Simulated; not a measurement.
# Ge4Ta4Ir4, r2SCAN: a self-consistent calculation at fixed positions

Program: an electronic-structure code (development build), plane waves with its own PAW datasets. The cell is a known structure type with other elements put in, at an estimated volume. It was generated, and needn't be a real material.

## Input

Lengths are in Å, energies in eV and positions fractional. Keys for the starting density, mixing and convergence are left out.

```yaml
crystal:
  lattice:
    - [6.467651, 0.0, 0.0]
    - [0.0, 3.838264, 0.0]
    - [0.0, 0.0, 7.366377]
  atoms:
    - { symbol: Ge, position: [0.7327, 0.25, 0.3772] }
    - { symbol: Ge, position: [0.7673, 0.75, 0.8772] }
    - { symbol: Ge, position: [0.2327, 0.25, 0.1228] }
    - { symbol: Ge, position: [0.2673, 0.75, 0.6228] }
    - { symbol: Ta, position: [0.97618, 0.25, 0.6721] }
    - { symbol: Ta, position: [0.52382, 0.75, 0.1721] }
    - { symbol: Ta, position: [0.47618, 0.25, 0.8279] }
    - { symbol: Ta, position: [0.02382, 0.75, 0.3279] }
    - { symbol: Ir, position: [0.35459, 0.25, 0.43558] }
    - { symbol: Ir, position: [0.14541, 0.75, 0.93558] }
    - { symbol: Ir, position: [0.85459, 0.25, 0.06442] }
    - { symbol: Ir, position: [0.64541, 0.75, 0.56442] }
kpoints:
  mp_grid: { grid: [3, 5, 3], shift: [0.0, 0.5, 0.5] }
magnetization:
  spin_polarized: false
scf:
  occupations: { method: gaussian, width: 0.0436 }
  lower_state_search: "off"
hamiltonian:
  pseudopotentials: { kind: paw }
  xc: r2scan
basis:
  ecutwfc: 500
```

## Result

- Free energy: -104789.6315 eV per cell, -8732.4693 eV per atom (its zero depends on the PAW datasets)
- Energy extrapolated to zero smearing: -104789.6310 eV per cell
- Valence electrons: 176
- k-points at the start of the run: 12
- Spin: not polarised

Electrons near each atom are the smooth valence density's integral over a sphere (radii in Å: Ge 1.40, Ta 1.40, Ir 1.40). The spheres may overlap, only waves up to 11 Å⁻¹ are summed, and the values aren't ionic charges.

| Atom | Electrons |
|---|---|
| Ge 1 | 13.85 |
| Ge 2 | 13.85 |
| Ge 3 | 13.85 |
| Ge 4 | 13.85 |
| Ta 5 | 11.12 |
| Ta 6 | 11.12 |
| Ta 7 | 11.12 |
| Ta 8 | 11.12 |
| Ir 9 | 16.36 |
| Ir 10 | 16.36 |
| Ir 11 | 16.36 |
| Ir 12 | 16.36 |

Long-wave Fourier components of the smooth valence density, as the integral over the cell of the density times exp(-iG·r), in electrons:

| h k l | d, Å | Re | Im |
|---|---|---|---|
| 1 0 1 | 4.860 | 16.3 | 0.00 |
| 1 0 -1 | 4.860 | 16.3 | 0.00 |
| 0 0 2 | 3.683 | 16.0 | 0.00 |
| 0 1 1 | 3.404 | -20.1 | 0.00 |
| 0 1 -1 | 3.404 | 20.1 | 0.00 |
| 2 0 0 | 3.234 | -23.2 | 0.00 |
| 1 0 2 | 3.201 | -12.0 | 0.00 |
| 1 0 -2 | 3.201 | 12.0 | 0.00 |
| 1 1 1 | 3.012 | -0.28 | 0.00 |
| 1 1 -1 | 3.012 | -0.28 | 0.00 |
| 1 -1 1 | 3.012 | 0.28 | 0.00 |
| 1 -1 -1 | 3.012 | 0.28 | 0.00 |
| 2 0 1 | 2.961 | 2.63 | 0.00 |
| 2 0 -1 | 2.961 | -2.63 | 0.00 |

This state isn't known to be the ground state.
